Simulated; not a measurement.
# ErSe2Cs, a composed functional: a self-consistent calculation at fixed positions

Program: an electronic-structure code (development build), plane waves with its own PAW datasets. The cell is disordered. It was generated, and needn't be a real material.

## Input

Lengths are in Å, energies in eV and positions fractional. Keys for the starting density, mixing and convergence are left out.

```yaml
crystal:
  lattice:
    - [4.984876, -0.700857, 0.166748]
    - [0.263675, 5.49703, -0.463461]
    - [-0.39201, -0.92559, 4.792156]
  atoms:
    - { symbol: Er, position: [0.537376, 0.754149, 0.039889] }
    - { symbol: Se, position: [0.268082, 0.709919, 0.507451] }
    - { symbol: Se, position: [0.055172, 0.932921, 0.947954] }
    - { symbol: Cs, position: [0.85365, 0.272423, 0.580427] }
kpoints:
  mp_grid: { grid: [4, 4, 4], shift: [0.5, 0.5, 0.0] }
magnetization:
  spin_polarized: false
scf:
  occupations: { method: cold, width: 0.0132 }
  lower_state_search: "off"
hamiltonian:
  pseudopotentials: { kind: paw }
  xc: { exchange: { slater: 0.42, rpbe: 0.58 }, correlation: pbesol }
basis:
  ecutwfc: 420
```

## Result

- Free energy: -28425.6902 eV per cell, -7106.4225 eV per atom (its zero depends on the PAW datasets)
- Energy extrapolated to zero smearing: -28425.6908 eV per cell
- Valence electrons: 63
- k-points at the start of the run: 32
- Spin: not polarised

Electrons near each atom are the smooth valence density's integral over a sphere (radii in Å: Er 1.40, Se 1.40, Cs 1.40). The spheres may overlap, only waves up to 11 Å⁻¹ are summed, and the values aren't ionic charges.

| Atom | Electrons |
|---|---|
| Er 1 | 20.09 |
| Se 2 | 15.12 |
| Se 3 | 15.14 |
| Cs 4 | 6.74 |

Long-wave Fourier components of the smooth valence density, as the integral over the cell of the density times exp(-iG·r), in electrons:

| h k l | d, Å | Re | Im |
|---|---|---|---|
| 0 1 0 | 5.283 | 8.97 | 32.1 |
| 1 0 0 | 5.008 | -2.90 | -9.56 |
| 0 0 1 | 4.703 | 11.9 | 3.13 |
| 0 1 -1 | 4.127 | 11.2 | 10.2 |
| 1 -1 0 | 3.839 | -3.08 | 14.4 |
| 1 0 -1 | 3.514 | -6.05 | 0.39 |
| 1 1 0 | 3.460 | 22.2 | -15.5 |
| 1 0 1 | 3.349 | -3.58 | 17.0 |
| 1 -1 1 | 3.247 | 29.4 | 1.30 |
| 1 1 -1 | 3.126 | -3.47 | -18.8 |
| 0 1 1 | 3.111 | 16.6 | 13.7 |
| 1 -1 -1 | 2.760 | 16.5 | 1.39 |
| 0 2 0 | 2.641 | -17.7 | 3.89 |
| 0 2 -1 | 2.636 | 5.83 | 7.88 |

This state isn't known to be the ground state. Spin polarisation was switched off, and a magnetic state may lie much lower.
